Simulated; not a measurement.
# Ca4Ga4Pt4, PBE: a self-consistent calculation at fixed positions

Program: an electronic-structure code (development build), plane waves with its own PAW datasets. The cell is a slab in vacuum. It was generated, and needn't be a real material.

## Input

Lengths are in Å, energies in eV and positions fractional. Keys for the starting density, mixing and convergence are left out.

```yaml
crystal:
  lattice:
    - [7.316569, 0.0, 0.0]
    - [-0.076634, 8.383607, 0.0]
    - [0.0, 0.0, 20.16143607]
  atoms:
    - { symbol: Ca, position: [0.696029, 0.169112, 0.50324269] }
    - { symbol: Ca, position: [0.227566, 0.703287, 0.51370048] }
    - { symbol: Ca, position: [0.774797, 0.548899, 0.42159695] }
    - { symbol: Ca, position: [0.337534, 0.017233, 0.42202918] }
    - { symbol: Ga, position: [0.061558, 0.295489, 0.47452277] }
    - { symbol: Ga, position: [0.579153, 0.495216, 0.55473947] }
    - { symbol: Ga, position: [0.432693, 0.934221, 0.57116532] }
    - { symbol: Ga, position: [0.926954, 0.912837, 0.45363555] }
    - { symbol: Pt, position: [0.398549, 0.351993, 0.47445186] }
    - { symbol: Pt, position: [0.936849, 0.455512, 0.57840305] }
    - { symbol: Pt, position: [0.073892, 0.025494, 0.53934284] }
    - { symbol: Pt, position: [0.572939, 0.804125, 0.47500767] }
kpoints:
  mp_grid: { grid: [3, 2, 1], shift: [0.0, 0.0, 0.0] }
magnetization:
  spin_polarized: false
scf:
  occupations: { method: gaussian, width: 0.0164 }
  lower_state_search: "off"
hamiltonian:
  pseudopotentials: { kind: paw }
  xc: pbe
efield:
  axis: 3
  dipole_correction: true
basis:
  ecutwfc: 420
```

## Result

- Free energy: -72491.7279 eV per cell, -6040.9773 eV per atom (its zero depends on the PAW datasets)
- Energy extrapolated to zero smearing: -72491.7259 eV per cell
- Valence electrons: 164
- k-points at the start of the run: 4
- Spin: not polarised

Electrons near each atom are the smooth valence density's integral over a sphere (radii in Å: Ca 1.40, Ga 1.40, Pt 1.40). The spheres may overlap, only waves up to 11 Å⁻¹ are summed, and the values aren't ionic charges.

| Atom | Electrons |
|---|---|
| Ca 1 | 8.55 |
| Ca 2 | 8.54 |
| Ca 3 | 8.40 |
| Ca 4 | 8.52 |
| Ga 5 | 12.03 |
| Ga 6 | 11.96 |
| Ga 7 | 11.92 |
| Ga 8 | 12.21 |
| Pt 9 | 16.98 |
| Pt 10 | 16.76 |
| Pt 11 | 17.02 |
| Pt 12 | 17.02 |

Long-wave Fourier components of the smooth valence density, as the integral over the cell of the density times exp(-iG·r), in electrons:

| h k l | d, Å | Re | Im |
|---|---|---|---|
| 0 0 1 | 20.161 | -154 | 3.20 |
| 0 0 2 | 10.081 | 126 | -5.11 |
| 0 1 0 | 8.384 | 4.10 | -3.34 |
| 0 1 1 | 7.741 | -3.37 | -1.35 |
| 0 1 -1 | 7.741 | -6.07 | 8.35 |
| 1 0 0 | 7.316 | -2.58 | -1.19 |
| 1 0 1 | 6.877 | 3.43 | 5.36 |
| 1 0 -1 | 6.877 | 2.54 | -1.78 |
| 0 0 3 | 6.721 | -88.1 | 4.82 |
| 0 1 2 | 6.446 | 4.09 | 4.15 |
| 0 1 -2 | 6.446 | 8.39 | -12.1 |
| 1 0 2 | 5.921 | -5.02 | -9.36 |
| 1 0 -2 | 5.921 | -2.95 | 2.65 |
| 1 -1 0 | 5.537 | 9.27 | -3.37 |

This state isn't known to be the ground state.
